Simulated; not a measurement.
# Sr4Pd4In2, PBE +U: a self-consistent calculation at fixed positions

Program: an electronic-structure code (development build), plane waves with its own PAW datasets. The cell is a slab in vacuum. It was generated, and needn't be a real material.

## Input

Lengths are in Å, energies in eV and positions fractional. Keys for the starting density, mixing and convergence are left out.

```yaml
crystal:
  lattice:
    - [10.795644, 0.0, 0.0]
    - [1.544179, 5.596481, 0.0]
    - [0.0, 0.0, 15.942199]
  atoms:
    - { symbol: Sr, position: [0.943705, 0.088935, 0.219474] }
    - { symbol: Sr, position: [0.9571, 0.577403, 0.069289] }
    - { symbol: Sr, position: [0.632094, 0.427291, 0.197538] }
    - { symbol: Sr, position: [0.269362, 0.648195, 0.097175] }
    - { symbol: Pd, position: [0.030311, 0.081027, 0.030505] }
    - { symbol: Pd, position: [0.531578, 0.328995, 0.020683] }
    - { symbol: Pd, position: [0.197609, 0.166104, 0.161318] }
    - { symbol: Pd, position: [0.685872, 0.870257, 0.130035] }
    - { symbol: In, position: [0.784597, 0.19404, 0.007336] }
    - { symbol: In, position: [0.439326, 0.076301, 0.140263] }
kpoints:
  mp_grid: { grid: [2, 3, 1], shift: [0.5, 0.0, 0.0] }
magnetization:
  spin_polarized: false
scf:
  occupations: { method: fermi_dirac }
  lower_state_search: "off"
hamiltonian:
  pseudopotentials: { kind: paw }
  xc: pbe
  hubbard:
    projectors: all-electron-ortho-atomic
    sites: [{ species: Pd, l: d, u_eff: 1.39 }]
basis:
  ecutwfc: 420
```

## Result

- Free energy: -53262.3764 eV per cell, -5326.2376 eV per atom (its zero depends on the PAW datasets)
- Energy extrapolated to zero smearing: -53262.2715 eV per cell
- Valence electrons: 138
- k-points at the start of the run: 3
- Spin: not polarised

Electrons near each atom are the smooth valence density's integral over a sphere (radii in Å: Sr 1.40, Pd 1.40, In 1.40). The spheres may overlap, only waves up to 11 Å⁻¹ are summed, and the values aren't ionic charges.

| Atom | Electrons |
|---|---|
| Sr 1 | 8.02 |
| Sr 2 | 8.06 |
| Sr 3 | 8.04 |
| Sr 4 | 8.01 |
| Pd 5 | 17.28 |
| Pd 6 | 17.19 |
| Pd 7 | 17.27 |
| Pd 8 | 17.21 |
| In 9 | 11.45 |
| In 10 | 11.54 |

Eigenvalues of the Hubbard occupation matrices (for one spin):

- Pd 5 4d: 0.95 0.96 0.97 0.98 0.98
- Pd 6 4d: 0.94 0.96 0.96 0.98 0.98
- Pd 7 4d: 0.95 0.96 0.97 0.98 0.99
- Pd 8 4d: 0.95 0.96 0.97 0.98 0.98

Long-wave Fourier components of the smooth valence density, as its integral over the cell times exp(-iG·r), in electrons:

| h k l | d, Å | Re | Im |
|---|---|---|---|
| 0 0 1 | 15.942 | 99.0 | -72.1 |
| 1 0 0 | 10.407 | 0.06 | 10.3 |
| 1 0 1 | 8.714 | -0.17 | 11.2 |
| 1 0 -1 | 8.714 | 0.44 | 6.83 |
| 0 0 2 | 7.971 | 26.7 | -79.0 |
| 1 0 2 | 6.328 | 0.48 | 14.6 |
| 1 0 -2 | 6.328 | 7.08 | 4.17 |
| 0 1 0 | 5.596 | 27.2 | -36.8 |
| 1 1 0 | 5.588 | 10.1 | -1.07 |
| 0 0 3 | 5.314 | -9.42 | -36.7 |
| 0 1 1 | 5.281 | 4.27 | -45.7 |
| 0 1 -1 | 5.281 | 29.5 | -9.27 |
| 1 1 1 | 5.273 | 5.61 | 14.4 |
| 1 1 -1 | 5.273 | 19.1 | -5.12 |

This state isn't known to be the ground state.
